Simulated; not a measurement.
# Rb2O10Am2C2, PBE: a self-consistent calculation at fixed positions

Program: an electronic-structure code (development build), plane waves with its own PAW datasets. The cell matches entry 1527345 of the Crystallography Open Database, at 1.037 times its volume per atom.

## Input

Lengths are in Å, energies in eV and positions fractional. Keys for the starting density, mixing and convergence are left out.

```yaml
crystal:
  lattice:
    - [2.591537, 4.488674, 0.0]
    - [-2.591537, 4.488674, 0.0]
    - [0.0, 0.0, 10.588859]
  atoms:
    - { symbol: Rb, position: [0.0, 0.0, 0.0] }
    - { symbol: Rb, position: [0.0, 0.0, 0.5] }
    - { symbol: O, position: [0.3333, 0.3334, 0.435] }
    - { symbol: O, position: [0.6666, 0.6667, 0.935] }
    - { symbol: O, position: [0.3333, 0.3334, 0.065] }
    - { symbol: O, position: [0.6667, 0.6667, 0.565] }
    - { symbol: Am, position: [0.3333, 0.3334, 0.25] }
    - { symbol: Am, position: [0.6666, 0.6667, 0.75] }
    - { symbol: O, position: [0.811, 0.811, 0.25] }
    - { symbol: O, position: [0.189, 0.622, 0.75] }
    - { symbol: O, position: [0.378, 0.811, 0.25] }
    - { symbol: O, position: [0.189, 0.189, 0.75] }
    - { symbol: O, position: [0.811, 0.378, 0.25] }
    - { symbol: O, position: [0.622, 0.189, 0.75] }
    - { symbol: C, position: [0.6667, 0.6666, 0.25] }
    - { symbol: C, position: [0.3334, 0.3333, 0.75] }
kpoints:
  mp_grid: { grid: [4, 4, 2], shift: [0.0, 0.0, 0.0] }
magnetization:
  spin_polarized: false
scf:
  occupations: { method: fermi_dirac }
  lower_state_search: "off"
hamiltonian:
  pseudopotentials: { kind: paw }
  xc: pbe
basis:
  ecutwfc: 420
```

## Result

- Free energy: -43944.3455 eV per cell, -2746.5216 eV per atom (its zero depends on the PAW datasets)
- Energy extrapolated to zero smearing: -43943.9193 eV per cell
- Valence electrons: 120
- k-points at the start of the run: 20
- Spin: not polarised

Electrons near each atom are the smooth valence density's integral over a sphere (radii in Å: Rb 1.40, O 0.95, Am 1.40, C 1.06). The spheres may overlap, only waves up to 11 Å⁻¹ are summed, and the values aren't ionic charges.

| Atom | Electrons |
|---|---|
| Rb 1 | 7.46 |
| Rb 2 | 7.46 |
| O 3 | 5.57 |
| O 4 | 5.57 |
| O 5 | 5.57 |
| O 6 | 5.57 |
| Am 7 | 14.75 |
| Am 8 | 14.75 |
| O 9 | 5.92 |
| O 10 | 5.92 |
| O 11 | 5.93 |
| O 12 | 5.92 |
| O 13 | 5.93 |
| O 14 | 5.93 |
| C 15 | 5.89 |
| C 16 | 5.89 |

Long-wave Fourier components of the smooth valence density, as the integral over the cell of the density times exp(-iG·r), in electrons:

| h k l | d, Å | Re | Im |
|---|---|---|---|
| 0 0 2 | 5.294 | -36.6 | 0.00 |
| 1 1 0 | 4.489 | -12.9 | 0.00 |
| 0 1 0 | 4.489 | -12.9 | 0.01 |
| 1 0 0 | 4.489 | -12.9 | 0.00 |
| 1 1 1 | 4.133 | 10.2 | 0.00 |
| 1 1 -1 | 4.133 | -10.2 | 0.00 |
| 0 1 1 | 4.133 | -10.2 | 0.01 |
| 0 1 -1 | 4.133 | 10.2 | -0.01 |
| 1 0 1 | 4.133 | -10.2 | -0.01 |
| 1 0 -1 | 4.133 | 10.2 | 0.01 |
| 1 1 2 | 3.424 | 14.9 | 0.00 |
| 1 1 -2 | 3.424 | 14.9 | 0.00 |
| 0 1 2 | 3.424 | 14.9 | 0.00 |
| 0 1 -2 | 3.424 | 14.9 | 0.00 |

This state isn't known to be the ground state.
